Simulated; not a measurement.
# Zr2O8Ge2, PBE: a self-consistent calculation at fixed positions

Program: an electronic-structure code (development build), plane waves with its own PAW datasets. The cell is a slab in vacuum. It was generated, and needn't be a real material.

## Input

Lengths are in Å, energies in eV and positions fractional. Keys for the starting density, mixing and convergence are left out.

```yaml
crystal:
  lattice:
    - [4.873169, 0.0, 0.0]
    - [2.512197, -5.864241, 0.0]
    - [0.0, 0.0, 16.197405]
  atoms:
    - { symbol: Zr, position: [0.521082, 0.957016, 0.03336] }
    - { symbol: Zr, position: [0.397695, 0.201517, 0.23646] }
    - { symbol: O, position: [0.385822, 0.549248, 0.220224] }
    - { symbol: O, position: [0.104366, 0.302649, 0.037674] }
    - { symbol: O, position: [0.961211, 0.73672, 0.081925] }
    - { symbol: O, position: [0.659455, 0.165019, 0.127852] }
    - { symbol: O, position: [0.531953, 0.589449, 0.047414] }
    - { symbol: O, position: [0.788454, 0.8631, 0.239132] }
    - { symbol: O, position: [0.963095, 0.419888, 0.195544] }
    - { symbol: O, position: [0.275496, 0.973768, 0.14167] }
    - { symbol: Ge, position: [0.099653, 0.800124, 0.172843] }
    - { symbol: Ge, position: [0.81058, 0.376505, 0.099068] }
kpoints:
  mp_grid: { grid: [4, 3, 1], shift: [0.5, 0.0, 0.0] }
magnetization:
  spin_polarized: false
scf:
  occupations: { method: fermi_dirac }
  lower_state_search: "off"
hamiltonian:
  pseudopotentials: { kind: paw }
  xc: pbe
basis:
  ecutwfc: 420
```

## Result

- Free energy: -21496.9566 eV per cell, -1791.4130 eV per atom (its zero depends on the PAW datasets)
- Energy extrapolated to zero smearing: -21496.9557 eV per cell
- Valence electrons: 100
- k-points at the start of the run: 6
- Spin: not polarised

Electrons near each atom are the smooth valence density's integral over a sphere (radii in Å: Zr 1.40, O 0.95, Ge 1.40). The spheres may overlap, only waves up to 11 Å⁻¹ are summed, and the values aren't ionic charges.

| Atom | Electrons |
|---|---|
| Zr 1 | 9.82 |
| Zr 2 | 9.91 |
| O 3 | 5.64 |
| O 4 | 5.76 |
| O 5 | 5.71 |
| O 6 | 5.75 |
| O 7 | 5.69 |
| O 8 | 5.66 |
| O 9 | 5.67 |
| O 10 | 5.81 |
| Ge 11 | 14.91 |
| Ge 12 | 15.15 |

Long-wave Fourier components of the smooth valence density, as its integral over the cell times exp(-iG·r), in electrons:

| h k l | d, Å | Re | Im |
|---|---|---|---|
| 0 0 1 | 16.197 | 58.0 | -66.7 |
| 0 0 2 | 8.099 | -8.12 | -58.4 |
| 0 1 0 | 5.864 | 1.00 | -0.47 |
| 0 1 1 | 5.514 | -0.06 | -1.42 |
| 0 1 -1 | 5.514 | -0.75 | 0.27 |
| 0 0 3 | 5.399 | -20.5 | -13.4 |
| 0 1 2 | 4.750 | -1.33 | -0.93 |
| 0 1 -2 | 4.750 | -2.08 | -2.97 |
| 1 1 0 | 4.521 | -3.25 | 0.61 |
| 1 0 0 | 4.479 | 1.96 | 1.39 |
| 1 1 1 | 4.354 | 5.63 | -9.90 |
| 1 1 -1 | 4.354 | -9.09 | -7.30 |
| 1 0 1 | 4.317 | -0.21 | 0.73 |
| 1 0 -1 | 4.317 | 3.44 | 8.53 |

This state isn't known to be the ground state.
